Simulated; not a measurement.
# SnTbPd2AsBO4, r2SCAN: a self-consistent calculation at fixed positions

Program: an electronic-structure code (development build), plane waves with its own PAW datasets. The cell is a stack of two films. It was generated, and needn't be a real material.

## Input

Lengths are in Å, energies in eV and positions fractional. Keys for the starting density, mixing and convergence are left out.

```yaml
crystal:
  lattice:
    - [4.613302, 0.04119, -0.035117]
    - [0.04119, 4.680783, -0.020374]
    - [-0.057148, -0.033156, 7.851645]
  atoms:
    - { symbol: Sn, position: [0.677927, 0.000138, 0.10841] }
    - { symbol: Tb, position: [0.171953, 0.476649, 0.119856] }
    - { symbol: Pd, position: [0.175892, 0.096914, 0.351575] }
    - { symbol: Pd, position: [0.663126, 0.568664, 0.357221] }
    - { symbol: As, position: [0.858952, 0.155601, 0.754204] }
    - { symbol: B, position: [0.359769, 0.129422, 0.572044] }
    - { symbol: O, position: [0.110003, 0.352498, 0.688193] }
    - { symbol: O, position: [0.674793, 0.373501, 0.901266] }
    - { symbol: O, position: [0.601244, 0.965698, 0.668175] }
    - { symbol: O, position: [0.063244, 0.845819, 0.885714] }
kpoints:
  mp_grid: { grid: [4, 4, 3], shift: [0.0, 0.5, 0.0] }
magnetization:
  spin_polarized: false
scf:
  occupations: { method: fermi_dirac }
  lower_state_search: standard
hamiltonian:
  pseudopotentials: { kind: paw }
  xc: r2scan
basis:
  ecutwfc: 500
```

## Result

- Free energy: -37252.2116 eV per cell, -3725.2212 eV per atom (its zero depends on the PAW datasets)
- Energy extrapolated to zero smearing: -37252.1181 eV per cell
- Valence electrons: 111
- k-points at the start of the run: 24
- Spin: not polarised

Electrons near each atom are the smooth valence density's integral over a sphere (radii in Å: Sn 1.40, Tb 1.40, Pd 1.40, As 1.40, B 1.15, O 0.95). The spheres may overlap, only waves up to 11 Å⁻¹ are summed, and the values aren't ionic charges.

| Atom | Electrons |
|---|---|
| Sn 1 | 12.17 |
| Tb 2 | 16.80 |
| Pd 3 | 17.51 |
| Pd 4 | 17.11 |
| As 5 | 16.59 |
| B 6 | 3.08 |
| O 7 | 5.85 |
| O 8 | 5.70 |
| O 9 | 5.91 |
| O 10 | 5.54 |

Long-wave Fourier components of the smooth valence density, as its integral over the cell times exp(-iG·r), in electrons:

| h k l | d, Å | Re | Im |
|---|---|---|---|
| 0 0 1 | 7.851 | 4.03 | -14.1 |
| 0 1 0 | 4.680 | 4.14 | -18.4 |
| 1 0 0 | 4.612 | 9.96 | 6.18 |
| 0 1 -1 | 4.035 | -12.8 | -10.2 |
| 0 1 1 | 4.005 | 4.67 | 13.8 |
| 1 0 -1 | 4.003 | 18.1 | -6.05 |
| 1 0 1 | 3.951 | -7.05 | 9.02 |
| 0 0 2 | 3.925 | -18.5 | 4.93 |
| 1 1 0 | 3.314 | -3.08 | -6.17 |
| 1 -1 0 | 3.256 | 7.03 | 14.0 |
| 1 1 -1 | 3.072 | 11.8 | 13.1 |
| 1 1 1 | 3.036 | -4.22 | 41.0 |
| 0 1 -2 | 3.020 | -2.71 | 10.1 |
| 1 -1 -1 | 3.013 | -8.99 | 28.5 |

This state isn't known to be the ground state.
